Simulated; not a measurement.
# Bi2Se3, a composed functional: a self-consistent calculation at fixed positions

Program: an electronic-structure code (development build), plane waves with its own PAW datasets. The cell is a known structure type with other elements put in, then strained and with its atoms displaced. It was generated, and needn't be a real material.

## Input

Lengths are in Å, energies in eV and positions fractional. Keys for the starting density, mixing and convergence are left out.

```yaml
crystal:
  lattice:
    - [4.146627, 0.005617, 0.020098]
    - [-2.068449, 3.638714, -0.017546]
    - [-2.025027, 1.190932, 9.739838]
  atoms:
    - { symbol: Bi, position: [0.421911, 0.657382, 0.184135] }
    - { symbol: Bi, position: [0.575816, 0.333423, 0.837587] }
    - { symbol: Se, position: [0.214317, 0.812357, 0.644696] }
    - { symbol: Se, position: [0.859397, 0.309016, 0.363966] }
    - { symbol: Se, position: [0.956578, 0.998568, 0.003363] }
kpoints:
  mp_grid: { grid: [5, 5, 2], shift: [0.0, 0.0, 0.0] }
magnetization:
  spin_polarized: false
scf:
  occupations: { method: fermi_dirac }
  lower_state_search: "off"
hamiltonian:
  pseudopotentials: { kind: paw }
  xc: { exchange: { b88: 0.88, slater: 0.12 }, correlation: pbe }
basis:
  ecutwfc: 420
```

## Result

- Free energy: -41166.3470 eV per cell, -8233.2694 eV per atom (its zero depends on the PAW datasets)
- Energy extrapolated to zero smearing: -41166.3413 eV per cell
- Valence electrons: 78
- k-points at the start of the run: 26
- Spin: not polarised

Electrons near each atom are the smooth valence density's integral over a sphere (radii in Å: Bi 1.40, Se 1.40). The spheres may overlap, only waves up to 11 Å⁻¹ are summed, and the values aren't ionic charges.

| Atom | Electrons |
|---|---|
| Bi 1 | 12.68 |
| Bi 2 | 12.68 |
| Se 3 | 14.78 |
| Se 4 | 14.79 |
| Se 5 | 15.11 |

Long-wave Fourier components of the smooth valence density, as its integral over the cell times exp(-iG·r), in electrons:

| h k l | d, Å | Re | Im |
|---|---|---|---|
| 0 0 1 | 9.752 | 8.60 | -0.64 |
| 0 0 2 | 4.876 | -4.44 | 1.42 |
| 0 1 0 | 3.615 | 2.56 | -0.23 |
| 1 0 0 | 3.583 | 5.53 | 0.74 |
| 1 -1 -1 | 3.568 | 1.08 | 3.55 |
| 0 1 1 | 3.530 | 4.13 | 6.86 |
| 1 -1 0 | 3.503 | -8.20 | -0.07 |
| 1 0 -1 | 3.498 | -11.2 | 8.14 |
| 0 1 -1 | 3.265 | 11.0 | -7.39 |
| 0 0 3 | 3.251 | 15.0 | 1.07 |
| 1 0 1 | 3.244 | 6.33 | 1.25 |
| 1 -1 -2 | 3.216 | 10.1 | 4.60 |
| 0 1 2 | 3.086 | 46.7 | -11.3 |
| 1 -1 1 | 3.080 | 45.4 | 3.84 |

This state isn't known to be the ground state.
